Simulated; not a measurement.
# KCrF6Cs2, a composed functional: a self-consistent calculation at fixed positions

Program: an electronic-structure code (development build), plane waves with its own PAW datasets. The cell is a slab in vacuum. It was generated, and needn't be a real material.

## Input

Lengths are in Å, energies in eV and positions fractional. Keys for the starting density, mixing and convergence are left out.

```yaml
crystal:
  lattice:
    - [6.322274, 0.0, 0.0]
    - [3.225875, -5.652954, 0.0]
    - [0.0, 0.0, 21.24426986]
  atoms:
    - { symbol: K, position: [0.68868, 0.691464, 0.52434865] }
    - { symbol: Cr, position: [0.026646, 0.018776, 0.40010789] }
    - { symbol: F, position: [0.330143, 0.870848, 0.45032863] }
    - { symbol: F, position: [0.869526, 0.312081, 0.45231688] }
    - { symbol: F, position: [0.059439, 0.516281, 0.59989211] }
    - { symbol: F, position: [0.480126, 0.090723, 0.59368904] }
    - { symbol: F, position: [0.455505, 0.514837, 0.59012229] }
    - { symbol: F, position: [0.874645, 0.892441, 0.4503184] }
    - { symbol: Cs, position: [0.344536, 0.369741, 0.45759032] }
    - { symbol: Cs, position: [0.000466, 0.034944, 0.58522637] }
kpoints:
  mp_grid: { grid: [4, 3, 1], shift: [0.5, 0.5, 0.0] }
magnetization:
  spin_polarized: false
scf:
  occupations: { method: fermi_dirac }
  lower_state_search: "off"
hamiltonian:
  pseudopotentials: { kind: paw }
  xc:
    exchange: { pbe: { weight: 1.0, kappa: 1.133, mu: 0.1116 } }
    correlation: { pbe: { weight: 1.0, beta: 0.0825 } }
efield:
  axis: 3
  dipole_correction: true
basis:
  ecutwfc: 420
```

## Result

- Free energy: -20745.8941 eV per cell, -2074.5894 eV per atom (its zero depends on the PAW datasets)
- Energy extrapolated to zero smearing: -20745.5715 eV per cell
- Valence electrons: 83
- k-points at the start of the run: 6
- Spin: not polarised

Electrons near each atom are the smooth valence density's integral over a sphere (radii in Å: K 1.40, Cr 1.40, F 0.96, Cs 1.40). The spheres may overlap, only waves up to 11 Å⁻¹ are summed, and the values aren't ionic charges.

| Atom | Electrons |
|---|---|
| K 1 | 7.88 |
| Cr 2 | 13.35 |
| F 3 | 6.65 |
| F 4 | 6.64 |
| F 5 | 6.51 |
| F 6 | 6.53 |
| F 7 | 6.52 |
| F 8 | 6.67 |
| Cs 9 | 6.68 |
| Cs 10 | 6.68 |

Long-wave Fourier components of the smooth valence density, as its integral over the cell times exp(-iG·r), in electrons:

| h k l | d, Å | Re | Im |
|---|---|---|---|
| 0 0 1 | 21.244 | -73.2 | 1.01 |
| 0 0 2 | 10.622 | 47.7 | -0.42 |
| 0 0 3 | 7.081 | -15.9 | -2.71 |
| 0 1 0 | 5.653 | 10.7 | -0.03 |
| 1 1 0 | 5.545 | 10.9 | -2.25 |
| 1 0 0 | 5.491 | 10.9 | -1.78 |
| 0 1 1 | 5.463 | -8.79 | -10.6 |
| 0 1 -1 | 5.463 | -8.57 | 9.07 |
| 1 1 1 | 5.365 | -13.6 | -6.53 |
| 1 1 -1 | 5.365 | -4.01 | 11.7 |
| 1 0 1 | 5.316 | -8.00 | -8.10 |
| 1 0 -1 | 5.316 | -9.08 | 9.16 |
| 0 0 4 | 5.311 | -11.7 | 8.05 |
| 0 1 2 | 4.990 | 4.01 | 18.8 |

This state isn't known to be the ground state.
